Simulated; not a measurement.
# Se4Ta2, r2SCAN: a self-consistent calculation at fixed positions

Program: an electronic-structure code (development build), plane waves with its own PAW datasets. The cell is a known structure type with other elements put in, then strained and with its atoms displaced. It was generated, and needn't be a real material.

## Input

Lengths are in Å, energies in eV and positions fractional. Keys for the starting density, mixing and convergence are left out.

```yaml
crystal:
  lattice:
    - [1.639069, 3.040113, -0.043305]
    - [-1.793445, 3.129242, -0.034713]
    - [-0.046823, -0.245472, 19.705666]
  atoms:
    - { symbol: Se, position: [0.038214, 0.975947, 0.153072] }
    - { symbol: Se, position: [0.955282, 0.981933, 0.336845] }
    - { symbol: Se, position: [0.910995, 0.039201, 0.672283] }
    - { symbol: Se, position: [0.987141, 0.987261, 0.828199] }
    - { symbol: Ta, position: [0.665713, 0.711838, 0.245198] }
    - { symbol: Ta, position: [0.369168, 0.314908, 0.75643] }
kpoints:
  mp_grid: { grid: [6, 6, 1], shift: [0.0, 0.5, 0.0] }
magnetization:
  spin_polarized: false
scf:
  occupations: { method: methfessel_paxton, width: 0.0275 }
  lower_state_search: "off"
hamiltonian:
  pseudopotentials: { kind: paw }
  xc: r2scan
basis:
  ecutwfc: 500
```

## Result

- Free energy: -41804.5834 eV per cell, -6967.4306 eV per atom (its zero depends on the PAW datasets)
- Energy extrapolated to zero smearing: -41804.5833 eV per cell
- Valence electrons: 90
- k-points at the start of the run: 18
- Spin: not polarised

Electrons near each atom are the smooth valence density's integral over a sphere (radii in Å: Se 1.40, Ta 1.40). The spheres may overlap, only waves up to 11 Å⁻¹ are summed, and the values aren't ionic charges.

| Atom | Electrons |
|---|---|
| Se 1 | 15.05 |
| Se 2 | 15.07 |
| Se 3 | 15.25 |
| Se 4 | 15.48 |
| Ta 5 | 10.99 |
| Ta 6 | 11.50 |

Long-wave Fourier components of the smooth valence density, as the integral over the cell of the density times exp(-iG·r), in electrons:

| h k l | d, Å | Re | Im |
|---|---|---|---|
| 0 0 1 | 19.701 | 1.78 | 1.42 |
| 0 0 2 | 9.850 | -53.4 | -0.51 |
| 0 0 3 | 6.567 | -1.88 | -7.59 |
| 0 0 4 | 4.925 | -9.25 | -2.65 |
| 0 0 5 | 3.940 | -1.04 | 4.72 |
| 0 0 6 | 3.284 | 30.0 | 4.37 |
| 1 1 0 | 3.081 | 35.3 | 10.0 |
| 0 1 0 | 3.064 | 39.5 | 1.38 |
| 1 1 -1 | 3.056 | 13.5 | -6.71 |
| 1 1 1 | 3.032 | -11.4 | -0.09 |
| 0 1 -1 | 3.031 | -15.9 | 2.12 |
| 0 1 1 | 3.024 | 17.0 | 1.72 |
| 1 1 -2 | 2.962 | -8.87 | -5.10 |
| 1 0 0 | 2.933 | 33.0 | 7.83 |

This state isn't known to be the ground state.
